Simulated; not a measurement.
# Zr2Si4, r2SCAN: a self-consistent calculation at fixed positions

Program: an electronic-structure code (development build), plane waves with its own PAW datasets. The cell is strained, with displaced atoms. It was generated, and needn't be a real material.

## Input

Lengths are in Å, energies in eV and positions fractional. Keys for the starting density, mixing and convergence are left out.

```yaml
crystal:
  lattice:
    - [3.92877, -0.131557, -0.072945]
    - [2.222725, -7.399637, 0.235424]
    - [0.071964, 0.1366, -3.615584]
  atoms:
    - { symbol: Zr, position: [0.142839, 0.766825, 0.754915] }
    - { symbol: Zr, position: [0.910078, 0.216585, 0.260728] }
    - { symbol: Si, position: [0.70773, 0.495163, 0.78311] }
    - { symbol: Si, position: [0.208055, 0.493789, 0.223465] }
    - { symbol: Si, position: [0.315062, 0.293686, 0.764148] }
    - { symbol: Si, position: [0.670709, 0.703473, 0.248354] }
kpoints:
  mp_grid: { grid: [5, 3, 5], shift: [0.0, 0.0, 0.5] }
magnetization:
  spin_polarized: false
scf:
  occupations: { method: fermi_dirac }
  lower_state_search: "off"
hamiltonian:
  pseudopotentials: { kind: paw }
  xc: r2scan
basis:
  ecutwfc: 500
```

## Result

- Free energy: -10944.4984 eV per cell, -1824.0831 eV per atom (its zero depends on the PAW datasets)
- Energy extrapolated to zero smearing: -10944.4406 eV per cell
- Valence electrons: 40
- k-points at the start of the run: 38
- Spin: not polarised

Electrons near each atom are the smooth valence density's integral over a sphere (radii in Å: Zr 1.40, Si 1.40). The spheres may overlap, only waves up to 11 Å⁻¹ are summed, and the values aren't ionic charges.

| Atom | Electrons |
|---|---|
| Zr 1 | 10.26 |
| Zr 2 | 10.20 |
| Si 3 | 4.13 |
| Si 4 | 4.21 |
| Si 5 | 3.97 |
| Si 6 | 3.94 |

Long-wave Fourier components of the smooth valence density, as its integral over the cell times exp(-iG·r), in electrons:

| h k l | d, Å | Re | Im |
|---|---|---|---|
| 0 1 0 | 7.305 | -5.03 | -0.06 |
| 1 1 0 | 3.854 | 8.89 | -1.54 |
| 1 0 0 | 3.720 | 9.19 | -1.91 |
| 0 2 0 | 3.652 | -13.3 | -1.26 |
| 0 0 1 | 3.606 | 0.54 | 0.03 |
| 0 1 -1 | 3.337 | 9.65 | 1.15 |
| 1 2 0 | 3.165 | -4.38 | 0.62 |
| 0 1 1 | 3.139 | -10.4 | -0.09 |
| 1 -1 0 | 2.953 | -4.25 | 1.59 |
| 0 2 -1 | 2.671 | 4.07 | 0.58 |
| 1 0 1 | 2.670 | 6.45 | -1.87 |
| 1 1 1 | 2.662 | -6.14 | 1.52 |
| 1 1 -1 | 2.605 | 5.53 | -0.77 |
| 1 0 -1 | 2.515 | -6.33 | 1.02 |

This state isn't known to be the ground state.
